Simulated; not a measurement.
# Rb2Si2Zr, a composed functional: a self-consistent calculation at fixed positions

Program: an electronic-structure code (development build), plane waves with its own PAW datasets. The cell is a known structure type with other elements put in, at an estimated volume. It was generated, and needn't be a real material.

## Input

Lengths are in Å, energies in eV and positions fractional. Keys for the starting density, mixing and convergence are left out.

```yaml
crystal:
  lattice:
    - [0.0, 4.801247, 0.0]
    - [4.801247, 0.0, 0.0]
    - [2.400624, 2.400624, -5.682475]
  atoms:
    - { symbol: Rb, position: [0.75, 0.25, 0.5] }
    - { symbol: Rb, position: [0.25, 0.75, 0.5] }
    - { symbol: Si, position: [0.39, 0.39, 0.22] }
    - { symbol: Si, position: [0.61, 0.61, 0.78] }
    - { symbol: Zr, position: [0.0, 0.0, 0.0] }
kpoints:
  mp_grid: { grid: [4, 4, 3], shift: [0.0, 0.0, 0.5] }
magnetization:
  spin_polarized: false
scf:
  occupations: { method: gaussian, width: 0.0231 }
  lower_state_search: "off"
hamiltonian:
  pseudopotentials: { kind: paw }
  xc: { exchange: { pbe: 0.12, rpbe: 0.88 }, correlation: lyp }
basis:
  ecutwfc: 420
```

## Result

- Free energy: -12005.1079 eV per cell, -2401.0216 eV per atom (its zero depends on the PAW datasets)
- Energy extrapolated to zero smearing: -12005.1064 eV per cell
- Valence electrons: 38
- k-points at the start of the run: 17
- Spin: not polarised

Electrons near each atom are the smooth valence density's integral over a sphere (radii in Å: Rb 1.40, Si 1.40, Zr 1.40). The spheres may overlap, only waves up to 11 Å⁻¹ are summed, and the values aren't ionic charges.

| Atom | Electrons |
|---|---|
| Rb 1 | 7.69 |
| Rb 2 | 7.69 |
| Si 3 | 3.18 |
| Si 4 | 3.18 |
| Zr 5 | 9.76 |

Long-wave Fourier components of the smooth valence density, as its integral over the cell times exp(-iG·r), in electrons:

| h k l | d, Å | Re | Im |
|---|---|---|---|
| 0 0 1 | 5.683 | -3.42 | 0.00 |
| 0 1 0 | 4.423 | 4.70 | 0.00 |
| 0 1 1 | 4.423 | 4.69 | 0.00 |
| 1 0 0 | 4.423 | 4.70 | 0.00 |
| 1 0 1 | 4.423 | 4.69 | 0.00 |
| 1 1 1 | 3.395 | 0.13 | 0.00 |
| 1 -1 0 | 3.395 | 0.15 | 0.00 |
| 0 1 2 | 2.974 | 6.83 | 0.00 |
| 0 1 -1 | 2.974 | 6.84 | 0.00 |
| 1 0 2 | 2.974 | 6.83 | 0.00 |
| 1 0 -1 | 2.974 | 6.84 | 0.00 |
| 1 1 0 | 2.914 | 14.0 | 0.00 |
| 1 1 2 | 2.914 | 14.0 | 0.00 |
| 1 -1 1 | 2.914 | 14.0 | 0.00 |

This state isn't known to be the ground state.
